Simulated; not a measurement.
# F6NdAgMg2, r2SCAN +U: a self-consistent calculation at fixed positions

Program: an electronic-structure code (development build), plane waves with its own PAW datasets. The cell is a known structure type with other elements put in, at an estimated volume. It was generated, and needn't be a real material.

## Input

Lengths are in Å, energies in eV and positions fractional. Keys for the starting density, mixing and convergence are left out.

```yaml
crystal:
  lattice:
    - [0.0, 3.99873685, 3.99873685]
    - [3.99873685, 0.0, 3.99873685]
    - [3.99873685, 3.99873685, 0.0]
  atoms:
    - { symbol: F, position: [0.77, 0.23, 0.23] }
    - { symbol: F, position: [0.23, 0.77, 0.23] }
    - { symbol: F, position: [0.23, 0.77, 0.77] }
    - { symbol: F, position: [0.77, 0.23, 0.77] }
    - { symbol: F, position: [0.23, 0.23, 0.77] }
    - { symbol: F, position: [0.77, 0.77, 0.23] }
    - { symbol: Nd, position: [0.5, 0.5, 0.5] }
    - { symbol: Ag, position: [0.0, 0.0, 0.0] }
    - { symbol: Mg, position: [0.25, 0.25, 0.25] }
    - { symbol: Mg, position: [0.75, 0.75, 0.75] }
kpoints:
  mp_grid: { grid: [4, 4, 4], shift: [0.0, 0.0, 0.0] }
magnetization:
  spin_polarized: true
scf:
  occupations: { method: tetrahedron }
hamiltonian:
  pseudopotentials: { kind: paw }
  xc: r2scan
  hubbard:
    projectors: all-electron-ortho-atomic
    sites: [{ species: Nd, l: f, u_eff: 2.28 }]
total_charge: 1
basis:
  ecutwfc: 500
```

## Result

- Free energy: -23667.2051 eV per cell, -2366.7205 eV per atom (its zero depends on the PAW datasets)
- Valence electrons: 94
- k-points at the start of the run: 36 (the crystal's symmetry wasn't imposed)
- Spin: collinear
- Total spin moment of the cell: about -4.0 μB

Electrons near each atom are the smooth valence density's integral over a sphere (radii in Å: F 0.96, Nd 1.40, Ag 1.40, Mg 1.40). The spheres may overlap, only waves up to 11 Å⁻¹ are summed, and the values aren't ionic charges. The spin moments are the program's own, from other spheres that don't overlap.

| Atom | Electrons | Spin moment, μB |
|---|---|---|
| F 1 | 6.86 | -0.05 |
| F 2 | 6.86 | -0.05 |
| F 3 | 6.86 | -0.05 |
| F 4 | 6.86 | -0.05 |
| F 5 | 6.86 | -0.05 |
| F 6 | 6.86 | -0.05 |
| Nd 7 | 11.87 | -2.89 |
| Ag 8 | 20.23 | -0.56 |
| Mg 9 | 8.56 | -0.31 |
| Mg 10 | 8.56 | 0.31 |

Eigenvalues of the Hubbard occupation matrices (spin up; spin down):

- Nd 7 4f: 0.00 0.01 0.01 0.01 0.03 0.03 0.03; 0.00 0.05 0.05 0.05 1.00 1.00 1.00

Long-wave Fourier components of the smooth valence density, as its integral over the cell times exp(-iG·r), in electrons:

| h k l | d, Å | Re | Im |
|---|---|---|---|
| 0 0 1 | 4.617 | 10.7 | 0.00 |
| 0 1 0 | 4.617 | 10.7 | 0.00 |
| 1 0 0 | 4.617 | 10.7 | 0.00 |
| 1 1 1 | 4.617 | 10.7 | 0.00 |
| 0 1 1 | 3.999 | 20.6 | 0.00 |
| 1 0 1 | 3.999 | 20.6 | 0.00 |
| 1 1 0 | 3.999 | 20.6 | 0.00 |
| 0 1 -1 | 2.828 | 21.9 | 0.00 |
| 1 0 -1 | 2.828 | 21.9 | 0.00 |
| 1 1 2 | 2.828 | 21.9 | 0.00 |
| 1 2 1 | 2.828 | 21.9 | 0.00 |
| 1 -1 0 | 2.828 | 21.9 | 0.00 |
| 2 1 1 | 2.828 | 21.9 | 0.00 |
| 0 1 2 | 2.411 | 4.59 | 0.00 |

This state isn't known to be the ground state. An open f shell has many self-consistent states, and a run often ends in a higher one.
